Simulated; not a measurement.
# Mn10P10Rb10, r2SCAN: a self-consistent calculation at fixed positions

Program: an electronic-structure code (development build), plane waves with its own PAW datasets. The cell is a slab in vacuum. It was generated, and needn't be a real material.

## Input

Lengths are in Å, energies in eV and positions fractional. Keys for the starting density, mixing and convergence are left out.

```yaml
crystal:
  lattice:
    - [8.057024, 0.0, 0.0]
    - [0.078453, 4.359375, 0.0]
    - [0.0, 0.0, 36.73514061]
  atoms:
    - { symbol: Mn, position: [0.0056, 0.993471, 0.29003014] }
    - { symbol: Mn, position: [0.01192, 0.008554, 0.41255607] }
    - { symbol: Mn, position: [0.002583, 0.009329, 0.52738874] }
    - { symbol: Mn, position: [0.014801, 0.994539, 0.6439297] }
    - { symbol: Mn, position: [0.980872, 0.95656, 0.76861393] }
    - { symbol: Mn, position: [0.990443, 0.504049, 0.23501068] }
    - { symbol: Mn, position: [0.996738, 0.491094, 0.35354012] }
    - { symbol: Mn, position: [0.998384, 0.465631, 0.46749317] }
    - { symbol: Mn, position: [0.993957, 0.520679, 0.5912757] }
    - { symbol: Mn, position: [0.992766, 0.480504, 0.7076961] }
    - { symbol: P, position: [0.175418, 0.964288, 0.23511427] }
    - { symbol: P, position: [0.176233, 0.996655, 0.35367088] }
    - { symbol: P, position: [0.159673, 0.970625, 0.46865892] }
    - { symbol: P, position: [0.160142, 0.963074, 0.58761544] }
    - { symbol: P, position: [0.161452, 0.953278, 0.70237763] }
    - { symbol: P, position: [0.825842, 0.488905, 0.29496568] }
    - { symbol: P, position: [0.831639, 0.473657, 0.41123749] }
    - { symbol: P, position: [0.845204, 0.546066, 0.52363593] }
    - { symbol: P, position: [0.825103, 0.473123, 0.64585705] }
    - { symbol: P, position: [0.832409, 0.525328, 0.76055302] }
    - { symbol: Rb, position: [0.633645, 0.966474, 0.23138608] }
    - { symbol: Rb, position: [0.603937, 0.98542, 0.35261211] }
    - { symbol: Rb, position: [0.651385, 0.968771, 0.47055146] }
    - { symbol: Rb, position: [0.635263, 0.97678, 0.59075608] }
    - { symbol: Rb, position: [0.66021, 0.968708, 0.70685214] }
    - { symbol: Rb, position: [0.342997, 0.463641, 0.29808765] }
    - { symbol: Rb, position: [0.358263, 0.454016, 0.40854005] }
    - { symbol: Rb, position: [0.352515, 0.458087, 0.52756195] }
    - { symbol: Rb, position: [0.345959, 0.469215, 0.64143773] }
    - { symbol: Rb, position: [0.346808, 0.447975, 0.76176801] }
kpoints:
  mp_grid: { grid: [3, 4, 1], shift: [0.0, 0.0, 0.0] }
magnetization:
  spin_polarized: false
scf:
  occupations: { method: fermi_dirac }
  lower_state_search: "off"
hamiltonian:
  pseudopotentials: { kind: paw }
  xc: r2scan
efield:
  axis: 3
  dipole_correction: true
basis:
  ecutwfc: 500
```

## Result

- Free energy: -79400.0483 eV per cell, -2646.6683 eV per atom (its zero depends on the PAW datasets)
- Energy extrapolated to zero smearing: -79399.3441 eV per cell
- Valence electrons: 290
- k-points at the start of the run: 7
- Spin: not polarised

Electrons near each atom are the smooth valence density's integral over a sphere (radii in Å: Mn 1.40, P 1.39, Rb 1.40). The spheres may overlap, only waves up to 11 Å⁻¹ are summed, and the values aren't ionic charges.

| Atom | Electrons |
|---|---|
| Mn 1 | 14.16 |
| Mn 2 | 14.30 |
| Mn 3 | 14.27 |
| Mn 4 | 14.31 |
| Mn 5 | 14.12 |
| Mn 6 | 14.04 |
| Mn 7 | 14.18 |
| Mn 8 | 14.36 |
| Mn 9 | 14.28 |
| Mn 10 | 14.28 |
| P 11 | 4.30 |
| P 12 | 4.43 |
| P 13 | 4.53 |
| P 14 | 4.55 |
| P 15 | 4.41 |
| P 16 | 4.38 |
| P 17 | 4.45 |
| P 18 | 4.47 |
| P 19 | 4.42 |
| P 20 | 4.53 |
| Rb 21 | 7.46 |
| Rb 22 | 7.48 |
| Rb 23 | 7.50 |
| Rb 24 | 7.49 |
| Rb 25 | 7.51 |
| Rb 26 | 7.50 |
| Rb 27 | 7.50 |
| Rb 28 | 7.48 |
| Rb 29 | 7.50 |
| Rb 30 | 7.46 |

Long-wave Fourier components of the smooth valence density, as the integral over the cell of the density times exp(-iG·r), in electrons:

| h k l | d, Å | Re | Im |
|---|---|---|---|
| 0 0 1 | 36.735 | -151 | -0.92 |
| 0 0 2 | 18.368 | -41.1 | 0.61 |
| 0 0 3 | 12.245 | 34.8 | -0.66 |
| 0 0 4 | 9.184 | 33.5 | 1.83 |
| 1 0 0 | 8.056 | 116 | -1.17 |
| 1 0 1 | 7.869 | -61.3 | 5.10 |
| 1 0 -1 | 7.869 | -58.3 | 0.65 |
| 1 0 2 | 7.377 | -13.7 | -3.13 |
| 1 0 -2 | 7.377 | -19.2 | -1.52 |
| 0 0 5 | 7.347 | -0.80 | -3.18 |
| 1 0 3 | 6.730 | 12.0 | -4.01 |
| 1 0 -3 | 6.730 | 10.7 | -2.99 |
| 0 0 6 | 6.122 | -29.6 | 4.78 |
| 1 0 4 | 6.056 | 12.9 | 7.57 |

This state isn't known to be the ground state. Spin polarisation was switched off, and a magnetic state may lie much lower.
